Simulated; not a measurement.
# Ir4B4Ce2, a composed functional: a self-consistent calculation at fixed positions

Program: an electronic-structure code (development build), plane waves with its own PAW datasets. The cell is a slab in vacuum. It was generated, and needn't be a real material.

## Input

Lengths are in Å, energies in eV and positions fractional. Keys for the starting density, mixing and convergence are left out.

```yaml
crystal:
  lattice:
    - [5.804529, 0.0, 0.0]
    - [-1.60577, 5.220794, 0.0]
    - [0.0, 0.0, 20.29333338]
  atoms:
    - { symbol: Ir, position: [0.808541, 0.467696, 0.49659989] }
    - { symbol: Ir, position: [0.213535, 0.589372, 0.55408761] }
    - { symbol: Ir, position: [0.819808, 0.969437, 0.50489577] }
    - { symbol: Ir, position: [0.408824, 0.878398, 0.45154562] }
    - { symbol: B, position: [0.940422, 0.247059, 0.56867864] }
    - { symbol: B, position: [0.094512, 0.788492, 0.4893799] }
    - { symbol: B, position: [0.698026, 0.189628, 0.42897754] }
    - { symbol: B, position: [0.54077, 0.646719, 0.50779196] }
    - { symbol: Ce, position: [0.202965, 0.29148, 0.41885677] }
    - { symbol: Ce, position: [0.43543, 0.135534, 0.58114323] }
kpoints:
  mp_grid: { grid: [3, 4, 1], shift: [0.5, 0.0, 0.0] }
magnetization:
  spin_polarized: false
scf:
  occupations: { method: fermi_dirac }
  lower_state_search: standard
hamiltonian:
  pseudopotentials: { kind: paw }
  xc: { exchange: r2scan, correlation: pbe }
efield:
  axis: 3
  dipole_correction: true
  amplitude: 0.233
basis:
  ecutwfc: 500
```

## Result

- Free energy: -61590.0694 eV per cell, -6159.0069 eV per atom (its zero depends on the PAW datasets)
- Energy extrapolated to zero smearing: -61589.8342 eV per cell
- Valence electrons: 104
- k-points at the start of the run: 7
- Spin: not polarised

Electrons near each atom are the smooth valence density's integral over a sphere (radii in Å: Ir 1.40, B 1.15, Ce 1.40). The spheres may overlap, only waves up to 11 Å⁻¹ are summed, and the values aren't ionic charges.

| Atom | Electrons |
|---|---|
| Ir 1 | 16.64 |
| Ir 2 | 16.55 |
| Ir 3 | 16.66 |
| Ir 4 | 16.69 |
| B 5 | 3.14 |
| B 6 | 3.78 |
| B 7 | 3.09 |
| B 8 | 3.53 |
| Ce 9 | 9.31 |
| Ce 10 | 9.33 |

Long-wave Fourier components of the smooth valence density, as its integral over the cell times exp(-iG·r), in electrons:

| h k l | d, Å | Re | Im |
|---|---|---|---|
| 0 0 1 | 20.293 | -97.1 | 0.57 |
| 0 0 2 | 10.147 | 78.9 | -1.00 |
| 0 0 3 | 6.764 | -54.9 | 1.14 |
| 1 0 0 | 5.548 | -1.79 | -4.56 |
| 1 0 1 | 5.352 | 1.35 | 3.21 |
| 1 0 -1 | 5.352 | 0.37 | 1.22 |
| 0 1 0 | 5.221 | 1.67 | 2.70 |
| 0 0 4 | 5.073 | 31.6 | -0.94 |
| 0 1 1 | 5.056 | -1.80 | -7.29 |
| 0 1 -1 | 5.056 | -0.89 | -0.66 |
| 1 0 2 | 4.868 | 0.54 | 1.61 |
| 1 0 -2 | 4.868 | 2.64 | 6.46 |
| 0 1 2 | 4.642 | 1.18 | 13.6 |
| 0 1 -2 | 4.642 | -0.10 | 0.68 |

This state isn't known to be the ground state.
